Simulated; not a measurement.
# S8Cu2Rb2N4, PBE: a self-consistent calculation at fixed positions

Program: an electronic-structure code (development build), plane waves with its own PAW datasets. The cell is a known structure type with other elements put in, at an estimated volume. It was generated, and needn't be a real material.

## Input

Lengths are in Å, energies in eV and positions fractional. Keys for the starting density, mixing and convergence are left out.

```yaml
crystal:
  lattice:
    - [3.740776, 0.0, 0.0]
    - [1.870388, -6.397318, 0.0]
    - [0.0, 0.0, -12.836313]
  atoms:
    - { symbol: S, position: [0.26108, 0.47784, 0.38974] }
    - { symbol: S, position: [0.73892, 0.52216, 0.88974] }
    - { symbol: S, position: [0.73892, 0.52216, 0.61026] }
    - { symbol: S, position: [0.26108, 0.47784, 0.11026] }
    - { symbol: S, position: [0.4256, 0.1488, 0.75] }
    - { symbol: S, position: [0.5744, 0.8512, 0.25] }
    - { symbol: Cu, position: [0.83516, 0.32968, 0.75] }
    - { symbol: Cu, position: [0.16484, 0.67032, 0.25] }
    - { symbol: Rb, position: [0.10719, 0.78562, 0.75] }
    - { symbol: Rb, position: [0.89281, 0.21438, 0.25] }
    - { symbol: S, position: [0.0, 0.0, 0.0] }
    - { symbol: S, position: [0.0, 0.0, 0.5] }
    - { symbol: "N", position: [0.36588, 0.26824, 0.93847] }
    - { symbol: "N", position: [0.63412, 0.73176, 0.43847] }
    - { symbol: "N", position: [0.63412, 0.73176, 0.06153] }
    - { symbol: "N", position: [0.36588, 0.26824, 0.56153] }
kpoints:
  mp_grid: { grid: [5, 3, 2], shift: [0.0, 0.5, 0.5] }
magnetization:
  spin_polarized: false
scf:
  occupations: { method: methfessel_paxton, width: 0.031 }
  lower_state_search: "off"
hamiltonian:
  pseudopotentials: { kind: paw }
  xc: pbe
basis:
  ecutwfc: 420
```

## Result

- Free energy: -28516.5875 eV per cell, -1782.2867 eV per atom (its zero depends on the PAW datasets)
- Energy extrapolated to zero smearing: -28516.5873 eV per cell
- Valence electrons: 124
- k-points at the start of the run: 8
- Spin: not polarised

Electrons near each atom are the smooth valence density's integral over a sphere (radii in Å: S 1.32, Cu 1.40, Rb 1.40, N 1.02). The spheres may overlap, only waves up to 11 Å⁻¹ are summed, and the values aren't ionic charges.

| Atom | Electrons |
|---|---|
| S 1 | 5.06 |
| S 2 | 5.06 |
| S 3 | 5.06 |
| S 4 | 5.06 |
| S 5 | 5.30 |
| S 6 | 5.30 |
| Cu 7 | 19.12 |
| Cu 8 | 19.12 |
| Rb 9 | 7.54 |
| Rb 10 | 7.54 |
| S 11 | 4.82 |
| S 12 | 4.82 |
| N 13 | 4.11 |
| N 14 | 4.11 |
| N 15 | 4.11 |
| N 16 | 4.11 |

Long-wave Fourier components of the smooth valence density, as its integral over the cell times exp(-iG·r), in electrons:

| h k l | d, Å | Re | Im |
|---|---|---|---|
| 0 0 2 | 6.418 | -33.4 | 0.00 |
| 0 1 0 | 6.397 | -19.5 | 0.00 |
| 0 1 1 | 5.726 | 29.5 | 0.00 |
| 0 1 -1 | 5.726 | -29.5 | 0.00 |
| 0 1 2 | 4.531 | 12.3 | 0.00 |
| 0 1 -2 | 4.531 | 12.3 | 0.00 |
| 1 0 0 | 3.591 | 13.9 | 0.00 |
| 1 1 0 | 3.591 | 13.9 | 0.00 |
| 0 1 3 | 3.557 | -11.2 | 0.00 |
| 0 1 -3 | 3.557 | 11.2 | 0.00 |
| 1 0 1 | 3.458 | -21.4 | 0.00 |
| 1 0 -1 | 3.458 | 21.4 | 0.00 |
| 1 1 1 | 3.458 | 21.4 | 0.00 |
| 1 1 -1 | 3.458 | -21.4 | 0.00 |

This state isn't known to be the ground state.
